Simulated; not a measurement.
# Sr2V4, PBE: a self-consistent calculation at fixed positions

Program: an electronic-structure code (development build), plane waves with its own PAW datasets. The cell is a known structure type with other elements put in, at an estimated volume. It was generated, and needn't be a real material.

## Input

Lengths are in Å, energies in eV and positions fractional. Keys for the starting density, mixing and convergence are left out.

```yaml
crystal:
  lattice:
    - [-2.379054, 3.880461, 3.892907]
    - [4.758108, 0.0, 0.0]
    - [2.379054, 3.880461, -3.892907]
  atoms:
    - { symbol: Sr, position: [0.302, 0.052, 0.198] }
    - { symbol: Sr, position: [0.698, 0.948, 0.802] }
    - { symbol: V, position: [0.274, 0.335, 0.604] }
    - { symbol: V, position: [0.896, 0.335, 0.226] }
    - { symbol: V, position: [0.726, 0.665, 0.396] }
    - { symbol: V, position: [0.104, 0.665, 0.774] }
kpoints:
  mp_grid: { grid: [4, 5, 4], shift: [0.5, 0.0, 0.5] }
magnetization:
  spin_polarized: false
scf:
  occupations: { method: cold, width: 0.0132 }
  lower_state_search: "off"
hamiltonian:
  pseudopotentials: { kind: paw }
  xc: pbe
basis:
  ecutwfc: 420
```

## Result

- Free energy: -18731.2570 eV per cell, -3121.8762 eV per atom (its zero depends on the PAW datasets)
- Energy extrapolated to zero smearing: -18731.2570 eV per cell
- Valence electrons: 72
- k-points at the start of the run: 26
- Spin: not polarised

Electrons near each atom are the smooth valence density's integral over a sphere (radii in Å: Sr 1.40, V 1.40). The spheres may overlap, only waves up to 11 Å⁻¹ are summed, and the values aren't ionic charges.

| Atom | Electrons |
|---|---|
| Sr 1 | 8.14 |
| Sr 2 | 8.14 |
| V 3 | 11.93 |
| V 4 | 11.93 |
| V 5 | 11.93 |
| V 6 | 11.93 |

Long-wave Fourier components of the smooth valence density, as its integral over the cell times exp(-iG·r), in electrons:

| h k l | d, Å | Re | Im |
|---|---|---|---|
| 0 0 1 | 5.497 | -9.56 | 0.00 |
| 1 0 0 | 5.497 | 9.56 | 0.00 |
| 0 1 0 | 4.060 | -8.46 | 0.00 |
| 1 -1 -1 | 4.060 | -8.46 | 0.00 |
| 1 0 -1 | 3.893 | -9.18 | 0.00 |
| 1 0 1 | 3.881 | 16.1 | 0.00 |
| 1 -1 -2 | 2.809 | 15.5 | 0.00 |
| 0 1 -1 | 2.809 | 15.5 | 0.00 |
| 1 1 0 | 2.809 | -15.5 | 0.00 |
| 2 -1 -1 | 2.809 | -15.5 | 0.00 |
| 0 1 2 | 2.805 | -19.6 | 0.00 |
| 1 1 1 | 2.805 | -19.6 | 0.00 |
| 2 -1 0 | 2.805 | -19.6 | 0.00 |
| 1 -1 1 | 2.805 | -19.6 | 0.00 |

This state isn't known to be the ground state.
